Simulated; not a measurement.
# Na8Br8, r2SCAN: a self-consistent calculation at fixed positions

Program: an electronic-structure code (development build), plane waves with its own PAW datasets. The cell is a slab in vacuum. It was generated, and needn't be a real material.

## Input

Lengths are in Å, energies in eV and positions fractional. Keys for the starting density, mixing and convergence are left out.

```yaml
crystal:
  lattice:
    - [4.218664, 0.0, 0.0]
    - [0.041849, -5.977461, 0.0]
    - [0.0, 0.0, 31.73814204]
  atoms:
    - { symbol: Na, position: [0.262151, 0.247302, 0.26781656] }
    - { symbol: Na, position: [0.744346, 0.771852, 0.33490557] }
    - { symbol: Na, position: [0.239031, 0.259094, 0.40294959] }
    - { symbol: Na, position: [0.741574, 0.774212, 0.47030865] }
    - { symbol: Na, position: [0.234576, 0.262485, 0.53270211] }
    - { symbol: Na, position: [0.737172, 0.777658, 0.59925009] }
    - { symbol: Na, position: [0.260594, 0.284306, 0.66544671] }
    - { symbol: Na, position: [0.744317, 0.776147, 0.7278981] }
    - { symbol: Br, position: [0.249048, 0.760366, 0.27191968] }
    - { symbol: Br, position: [0.76469, 0.254605, 0.3356064] }
    - { symbol: Br, position: [0.257656, 0.766874, 0.39893523] }
    - { symbol: Br, position: [0.745296, 0.261602, 0.46832951] }
    - { symbol: Br, position: [0.235508, 0.756982, 0.53243673] }
    - { symbol: Br, position: [0.728687, 0.280142, 0.59634398] }
    - { symbol: Br, position: [0.265981, 0.784834, 0.66437771] }
    - { symbol: Br, position: [0.738439, 0.293106, 0.73218344] }
kpoints:
  mp_grid: { grid: [4, 3, 1], shift: [0.5, 0.5, 0.0] }
magnetization:
  spin_polarized: false
scf:
  occupations: { method: fermi_dirac }
  lower_state_search: "off"
hamiltonian:
  pseudopotentials: { kind: paw }
  xc: r2scan
efield:
  axis: 3
  dipole_correction: true
basis:
  ecutwfc: 500
```

## Result

- Free energy: -34279.4800 eV per cell, -2142.4675 eV per atom (its zero depends on the PAW datasets)
- Energy extrapolated to zero smearing: -34279.4800 eV per cell
- Valence electrons: 128
- k-points at the start of the run: 6
- Spin: not polarised

Electrons near each atom are the smooth valence density's integral over a sphere (radii in Å: Na 1.40, Br 1.40). The spheres may overlap, only waves up to 11 Å⁻¹ are summed, and the values aren't ionic charges.

| Atom | Electrons |
|---|---|
| Na 1 | 8.15 |
| Na 2 | 8.24 |
| Na 3 | 8.21 |
| Na 4 | 8.22 |
| Na 5 | 8.23 |
| Na 6 | 8.21 |
| Na 7 | 8.20 |
| Na 8 | 8.17 |
| Br 9 | 6.12 |
| Br 10 | 6.14 |
| Br 11 | 6.14 |
| Br 12 | 6.15 |
| Br 13 | 6.15 |
| Br 14 | 6.14 |
| Br 15 | 6.15 |
| Br 16 | 6.11 |

Long-wave Fourier components of the smooth valence density, as its integral over the cell times exp(-iG·r), in electrons:

| h k l | d, Å | Re | Im |
|---|---|---|---|
| 0 0 1 | 31.738 | -77.3 | 0.12 |
| 0 0 2 | 15.869 | -6.22 | -0.36 |
| 0 0 3 | 10.579 | 25.0 | 0.56 |
| 0 0 4 | 7.934 | 7.46 | -0.56 |
| 0 0 5 | 6.348 | -16.6 | 0.69 |
| 0 1 0 | 5.978 | 1.58 | -0.01 |
| 0 1 1 | 5.874 | -3.15 | -2.28 |
| 0 1 -1 | 5.874 | 0.97 | 2.01 |
| 0 1 2 | 5.594 | 0.12 | 1.22 |
| 0 1 -2 | 5.594 | 0.00 | -1.97 |
| 0 0 6 | 5.290 | -5.24 | -1.06 |
| 0 1 3 | 5.204 | 2.49 | 1.80 |
| 0 1 -3 | 5.204 | -1.48 | 1.30 |
| 0 1 4 | 4.774 | 1.50 | -1.63 |

This state isn't known to be the ground state.
